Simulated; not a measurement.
# HgBrO6H3, BLYP with spin-orbit coupling: a self-consistent calculation at fixed positions

Program: an electronic-structure code (development build), plane waves with its own PAW datasets. The cell is a known structure type with other elements put in, at an estimated volume, with no exact symmetry. It was generated, and needn't be a real material.

## Input

Lengths are in Å, energies in eV and positions fractional. Keys for the starting density, mixing and convergence are left out.

```yaml
crystal:
  lattice:
    - [4.66143, 0.0, 0.0]
    - [2.268576, 4.622363, 0.0]
    - [1.27446, 1.906044, 4.933157]
  atoms:
    - { symbol: Hg, position: [0.0, 0.0, 0.0] }
    - { symbol: Br, position: [0.52212, 0.52248, 0.48254] }
    - { symbol: O, position: [0.7799, 0.4264, 0.7348] }
    - { symbol: O, position: [0.5422, 0.89, 0.3179] }
    - { symbol: O, position: [0.5049, 0.1288, 0.6672] }
    - { symbol: H, position: [0.692883, 0.131804, 0.69924] }
    - { symbol: O, position: [0.271, 0.5785, 0.2407] }
    - { symbol: O, position: [0.87, 0.3415, 0.2739] }
    - { symbol: H, position: [0.938767, 0.269294, 0.44834] }
    - { symbol: O, position: [0.1726, 0.6679, 0.7013] }
    - { symbol: H, position: [0.208726, 0.547688, 0.885459] }
kpoints:
  mp_grid: { grid: [4, 4, 4], shift: [0.0, 0.5, 0.0] }
magnetization:
  noncollinear: true
  spin_orbit: true
scf:
  occupations: { method: fermi_dirac }
hamiltonian:
  pseudopotentials: { kind: paw_fr }
  xc: blyp
basis:
  ecutwfc: 420
```

## Result

- Free energy: -20122.2016 eV per cell, -1829.2911 eV per atom (its zero depends on the PAW datasets)
- Energy extrapolated to zero smearing: -20122.1889 eV per cell
- Valence electrons: 66
- k-points at the start of the run: 32
- Spin: spinor wavefunctions, with every site's spin moment under 0.01 μB

Electrons near each atom are the smooth valence density's integral over a sphere (radii in Å: Hg 1.40, Br 1.40, O 0.95, H 0.66). The spheres may overlap, only waves up to 11 Å⁻¹ are summed, and the values aren't ionic charges.

| Atom | Electrons |
|---|---|
| Hg 1 | 18.73 |
| Br 2 | 8.32 |
| O 3 | 5.71 |
| O 4 | 5.62 |
| O 5 | 5.84 |
| H 6 | 1.23 |
| O 7 | 5.70 |
| O 8 | 5.86 |
| H 9 | 1.18 |
| O 10 | 5.88 |
| H 11 | 1.13 |

Long-wave Fourier components of the smooth valence density, as its integral over the cell times exp(-iG·r), in electrons:

| h k l | d, Å | Re | Im |
|---|---|---|---|
| 0 0 1 | 4.933 | 3.86 | -0.04 |
| 0 1 0 | 4.312 | 4.31 | -0.48 |
| 1 0 0 | 4.177 | 8.03 | 1.48 |
| 0 1 1 | 4.049 | 18.7 | 0.73 |
| 1 1 0 | 3.834 | 18.6 | -0.11 |
| 1 1 1 | 3.800 | 7.37 | 1.89 |
| 1 0 1 | 3.289 | 17.7 | -1.23 |
| 1 0 -1 | 3.095 | 18.5 | -2.14 |
| 0 1 -1 | 2.787 | 9.62 | 0.47 |
| 1 1 -1 | 2.591 | 16.3 | -0.57 |
| 0 1 2 | 2.579 | 14.6 | 0.72 |
| 1 1 2 | 2.559 | 16.6 | -1.52 |
| 1 2 1 | 2.551 | 4.70 | 1.29 |
| 1 -1 0 | 2.546 | -5.14 | 2.65 |

This state isn't known to be the ground state.
